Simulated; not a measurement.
# Eu3PbF, PBE0: a self-consistent calculation at fixed positions

Program: an electronic-structure code (development build), plane waves with its own PAW datasets. The cell is a known structure type with other elements put in, at an estimated volume. It was generated, and needn't be a real material.

## Input

Lengths are in Å, energies in eV and positions fractional. Keys for the starting density, mixing and convergence are left out.

```yaml
crystal:
  lattice:
    - [5.14100918, 0.0, 0.0]
    - [0.0, 5.14100918, 0.0]
    - [0.0, 0.0, 5.14100918]
  atoms:
    - { symbol: Eu, position: [0.5, 0.0, 0.0], spin: 7.0 }
    - { symbol: Eu, position: [0.0, 0.5, 0.0], spin: 7.0 }
    - { symbol: Eu, position: [0.0, 0.0, 0.5], spin: 7.0 }
    - { symbol: Pb, position: [0.5, 0.5, 0.5] }
    - { symbol: F, position: [0.0, 0.0, 0.0] }
kpoints:
  mp_grid: { grid: [2, 2, 2], shift: [0, 0, 0] }
magnetization:
  spin_polarized: true
scf:
  occupations: { method: fermi_dirac }
hamiltonian:
  pseudopotentials: { kind: paw }
  xc: pbe0
basis:
  ecutwfc: 420
```

## Result

The hybrid ran on the mesh above. Its free energy and density were then corrected to a 4×4×4 mesh, by adding the change that a PBE run showed between the two meshes.

- Free energy: -39020.7309 eV per cell, -7804.1462 eV per atom (its zero depends on the PAW datasets)
- Valence electrons: 72
- k-points at the start of the run: 4
- Spin: collinear
- Total spin moment of the cell: about 22.0 μB

Electrons near each atom are the smooth valence density's integral over a sphere (radii in Å: Eu 1.40, Pb 1.40, F 0.96). The spheres may overlap, only waves up to 11 Å⁻¹ are summed, and the values aren't ionic charges. The spin moments are the program's own, from other spheres that don't overlap.

| Atom | Electrons | Spin moment, μB |
|---|---|---|
| Eu 1 | 14.90 | 6.87 |
| Eu 2 | 14.90 | 6.87 |
| Eu 3 | 14.90 | 6.87 |
| Pb 4 | 12.12 | -0.31 |
| F 5 | 6.76 | 0.03 |

Long-wave Fourier components of the smooth valence density, as its integral over the cell times exp(-iG·r), in electrons:

| h k l | d, Å | Re | Im |
|---|---|---|---|
| 0 0 1 | 5.141 | 8.65 | 0.00 |
| 0 1 0 | 5.141 | 8.65 | 0.00 |
| 1 0 0 | 5.141 | 8.65 | 0.00 |
| 0 1 1 | 3.635 | 3.56 | 0.00 |
| 0 1 -1 | 3.635 | 3.56 | 0.00 |
| 1 0 1 | 3.635 | 3.56 | 0.00 |
| 1 0 -1 | 3.635 | 3.56 | 0.00 |
| 1 1 0 | 3.635 | 3.56 | 0.00 |
| 1 -1 0 | 3.635 | 3.56 | 0.00 |
| 1 1 1 | 2.968 | -31.0 | 0.00 |
| 1 1 -1 | 2.968 | -31.0 | 0.00 |
| 1 -1 1 | 2.968 | -31.0 | 0.00 |
| 1 -1 -1 | 2.968 | -31.0 | 0.00 |
| 0 0 2 | 2.571 | 36.5 | 0.00 |

A later search on this cell and these settings reached a lower state, so the state above isn't the ground state.
